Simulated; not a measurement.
# I6Tl2Pb2, a composed functional: a self-consistent calculation at fixed positions

Program: an electronic-structure code (development build), plane waves with its own PAW datasets. The cell matches entry 7221381 of the Crystallography Open Database, at 1.010 times its volume per atom.

## Input

Lengths are in Å, energies in eV and positions fractional. Keys for the starting density, mixing and convergence are left out.

```yaml
crystal:
  lattice:
    - [4.641151, 0.0, 0.0]
    - [2.320575, -7.46849, 0.0]
    - [0.0, 0.0, -11.898405]
  atoms:
    - { symbol: I, position: [0.9224, 0.1552, 0.75] }
    - { symbol: I, position: [0.0776, 0.8448, 0.25] }
    - { symbol: Tl, position: [0.2489, 0.5022, 0.75] }
    - { symbol: Tl, position: [0.7511, 0.4978, 0.25] }
    - { symbol: I, position: [0.6436, 0.7128, 0.9435] }
    - { symbol: I, position: [0.3564, 0.2872, 0.4435] }
    - { symbol: I, position: [0.3564, 0.2872, 0.0565] }
    - { symbol: I, position: [0.6436, 0.7128, 0.5565] }
    - { symbol: Pb, position: [0.0, 0.0, 0.0] }
    - { symbol: Pb, position: [0.0, 0.0, 0.5] }
kpoints:
  mp_grid: { grid: [4, 3, 2], shift: [0.0, 0.5, 0.0] }
magnetization:
  spin_polarized: false
scf:
  occupations: { method: fermi_dirac, width: 0.0325 }
  lower_state_search: "off"
hamiltonian:
  pseudopotentials: { kind: paw }
  xc: { exchange: { b88: 0.73, rpbe: 0.27 }, correlation: pbe }
basis:
  ecutwfc: 420
```

## Result

- Free energy: -92038.6232 eV per cell, -9203.8623 eV per atom (its zero depends on the PAW datasets)
- Energy extrapolated to zero smearing: -92038.6232 eV per cell
- Valence electrons: 156
- k-points at the start of the run: 14
- Spin: not polarised

Electrons near each atom are the smooth valence density's integral over a sphere (radii in Å: I 1.40, Tl 1.40, Pb 1.40). The spheres may overlap, only waves up to 11 Å⁻¹ are summed, and the values aren't ionic charges.

| Atom | Electrons |
|---|---|
| I 1 | 15.10 |
| I 2 | 15.10 |
| Tl 3 | 11.12 |
| Tl 4 | 11.12 |
| I 5 | 15.09 |
| I 6 | 15.09 |
| I 7 | 15.09 |
| I 8 | 15.09 |
| Pb 9 | 11.82 |
| Pb 10 | 11.82 |

Long-wave Fourier components of the smooth valence density, as its integral over the cell times exp(-iG·r), in electrons:

| h k l | d, Å | Re | Im |
|---|---|---|---|
| 0 1 0 | 7.468 | 4.71 | 0.00 |
| 0 1 1 | 6.326 | 4.22 | 0.00 |
| 0 1 -1 | 6.326 | -4.22 | 0.00 |
| 0 0 2 | 5.949 | 16.6 | 0.00 |
| 0 1 2 | 4.653 | 15.2 | 0.00 |
| 0 1 -2 | 4.653 | 15.2 | 0.00 |
| 1 1 0 | 4.432 | 10.7 | 0.00 |
| 1 0 0 | 4.432 | 10.7 | 0.00 |
| 1 1 1 | 4.153 | 7.75 | 0.00 |
| 1 1 -1 | 4.153 | -7.75 | 0.00 |
| 1 0 1 | 4.153 | -7.75 | 0.00 |
| 1 0 -1 | 4.153 | 7.75 | 0.00 |
| 0 2 0 | 3.734 | -16.8 | 0.00 |
| 0 2 1 | 3.563 | 29.2 | 0.00 |

This state isn't known to be the ground state.
